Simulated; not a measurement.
# K4N4C4S4, BLYP: a self-consistent calculation at fixed positions

Program: an electronic-structure code (development build), plane waves with its own PAW datasets. The cell matches entry 1010625 of the Crystallography Open Database, at 1.008 times its volume per atom.

## Input

Lengths are in Å, energies in eV and positions fractional. Keys for the starting density, mixing and convergence are left out.

```yaml
crystal:
  lattice:
    - [6.678063, 0.0, 0.0]
    - [0.0, 7.600558, 0.0]
    - [0.0, 0.0, 6.652995]
  atoms:
    - { symbol: K, position: [0.212, 0.0, 0.75] }
    - { symbol: K, position: [0.788, 0.5, 0.25] }
    - { symbol: K, position: [0.788, 0.0, 0.25] }
    - { symbol: K, position: [0.212, 0.5, 0.75] }
    - { symbol: "N", position: [0.08, 0.25, 0.4] }
    - { symbol: "N", position: [0.92, 0.25, 0.9] }
    - { symbol: "N", position: [0.08, 0.75, 0.1] }
    - { symbol: "N", position: [0.92, 0.75, 0.6] }
    - { symbol: C, position: [0.205, 0.25, 0.28] }
    - { symbol: C, position: [0.795, 0.25, 0.78] }
    - { symbol: C, position: [0.205, 0.75, 0.22] }
    - { symbol: C, position: [0.795, 0.75, 0.72] }
    - { symbol: S, position: [0.385, 0.25, 0.095] }
    - { symbol: S, position: [0.615, 0.25, 0.595] }
    - { symbol: S, position: [0.385, 0.75, 0.405] }
    - { symbol: S, position: [0.615, 0.75, 0.905] }
kpoints:
  mp_grid: { grid: [3, 3, 3], shift: [0.5, 0.0, 0.5] }
magnetization:
  spin_polarized: false
scf:
  occupations: { method: gaussian, width: 0.0169 }
  lower_state_search: "off"
hamiltonian:
  pseudopotentials: { kind: paw }
  xc: blyp
basis:
  ecutwfc: 420
```

## Result

- Free energy: -12356.6170 eV per cell, -772.2886 eV per atom (its zero depends on the PAW datasets)
- Energy extrapolated to zero smearing: -12356.6170 eV per cell
- Valence electrons: 96
- k-points at the start of the run: 8
- Spin: not polarised

Electrons near each atom are the smooth valence density's integral over a sphere (radii in Å: K 1.40, N 1.02, C 1.06, S 1.32). The spheres may overlap, only waves up to 11 Å⁻¹ are summed, and the values aren't ionic charges.

| Atom | Electrons |
|---|---|
| K 1 | 7.82 |
| K 2 | 7.82 |
| K 3 | 7.82 |
| K 4 | 7.82 |
| N 5 | 5.36 |
| N 6 | 5.36 |
| N 7 | 5.36 |
| N 8 | 5.36 |
| C 9 | 4.81 |
| C 10 | 4.81 |
| C 11 | 4.81 |
| C 12 | 4.81 |
| S 13 | 5.53 |
| S 14 | 5.53 |
| S 15 | 5.53 |
| S 16 | 5.53 |

Long-wave Fourier components of the smooth valence density, as its integral over the cell times exp(-iG·r), in electrons:

| h k l | d, Å | Re | Im |
|---|---|---|---|
| 1 0 0 | 6.678 | 12.2 | 0.00 |
| 1 0 1 | 4.713 | 3.44 | 0.00 |
| 1 0 -1 | 4.713 | -3.44 | 0.00 |
| 1 1 1 | 4.006 | -0.18 | 0.00 |
| 1 1 -1 | 4.006 | -0.18 | 0.00 |
| 1 -1 1 | 4.006 | 0.18 | 0.00 |
| 1 -1 -1 | 4.006 | 0.18 | 0.00 |
| 0 2 0 | 3.800 | -17.0 | 0.00 |
| 2 0 0 | 3.339 | -18.2 | 0.00 |
| 0 0 2 | 3.326 | -21.8 | 0.00 |
| 1 2 0 | 3.303 | -1.67 | 0.00 |
| 1 -2 0 | 3.303 | -1.67 | 0.00 |
| 0 1 2 | 3.047 | 6.40 | 0.00 |
| 0 1 -2 | 3.047 | -6.40 | 0.00 |

This state isn't known to be the ground state.
